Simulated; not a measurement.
# Pt4C2Sr4, PBE: a self-consistent calculation at fixed positions

Program: an electronic-structure code (development build), plane waves with its own PAW datasets. The cell is a known structure type with other elements put in, at an estimated volume. It was generated, and needn't be a real material.

## Input

Lengths are in Å, energies in eV and positions fractional. Keys for the starting density, mixing and convergence are left out.

```yaml
crystal:
  lattice:
    - [4.861441, 2.847886, 0.0]
    - [4.861441, -2.847886, 0.0]
    - [1.678835, 0.0, -7.811105]
  atoms:
    - { symbol: Pt, position: [0.25906, 0.99462, 0.9992] }
    - { symbol: Pt, position: [0.00538, 0.74094, 0.5008] }
    - { symbol: Pt, position: [0.74094, 0.00538, 0.0008] }
    - { symbol: Pt, position: [0.99462, 0.25906, 0.4992] }
    - { symbol: C, position: [0.1215, 0.8785, 0.75] }
    - { symbol: C, position: [0.8785, 0.1215, 0.25] }
    - { symbol: Sr, position: [0.4777, 0.2181, 0.6537] }
    - { symbol: Sr, position: [0.7819, 0.5223, 0.8463] }
    - { symbol: Sr, position: [0.5223, 0.7819, 0.3463] }
    - { symbol: Sr, position: [0.2181, 0.4777, 0.1537] }
kpoints:
  mp_grid: { grid: [4, 4, 3], shift: [0.0, 0.0, 0.0] }
magnetization:
  spin_polarized: false
scf:
  occupations: { method: fermi_dirac }
  lower_state_search: "off"
hamiltonian:
  pseudopotentials: { kind: paw }
  xc: pbe
basis:
  ecutwfc: 420
```

## Result

- Free energy: -64769.6703 eV per cell, -6476.9670 eV per atom (its zero depends on the PAW datasets)
- Energy extrapolated to zero smearing: -64769.5889 eV per cell
- Valence electrons: 120
- k-points at the start of the run: 17
- Spin: not polarised

Electrons near each atom are the smooth valence density's integral over a sphere (radii in Å: Pt 1.40, C 1.06, Sr 1.40). The spheres may overlap, only waves up to 11 Å⁻¹ are summed, and the values aren't ionic charges.

| Atom | Electrons |
|---|---|
| Pt 1 | 16.94 |
| Pt 2 | 16.94 |
| Pt 3 | 16.94 |
| Pt 4 | 16.94 |
| C 5 | 3.18 |
| C 6 | 3.18 |
| Sr 7 | 8.13 |
| Sr 8 | 8.13 |
| Sr 9 | 8.13 |
| Sr 10 | 8.13 |

Long-wave Fourier components of the smooth valence density, as its integral over the cell times exp(-iG·r), in electrons:

| h k l | d, Å | Re | Im |
|---|---|---|---|
| 0 1 0 | 4.886 | 21.5 | 0.00 |
| 1 0 0 | 4.886 | 21.5 | 0.00 |
| 1 1 0 | 4.753 | -4.36 | 0.00 |
| 0 1 1 | 4.359 | 25.7 | 0.00 |
| 1 0 1 | 4.359 | -25.7 | 0.00 |
| 0 1 -1 | 3.955 | 16.0 | 0.00 |
| 1 0 -1 | 3.955 | -16.0 | 0.00 |
| 0 0 2 | 3.906 | 38.7 | 0.00 |
| 1 1 2 | 3.387 | 15.3 | 0.00 |
| 0 1 2 | 3.225 | 10.6 | 0.00 |
| 1 0 2 | 3.225 | 10.6 | 0.00 |
| 0 1 -2 | 2.902 | 28.3 | 0.00 |
| 1 0 -2 | 2.902 | 28.3 | 0.00 |
| 1 -1 0 | 2.848 | -4.94 | 0.00 |

This state isn't known to be the ground state.
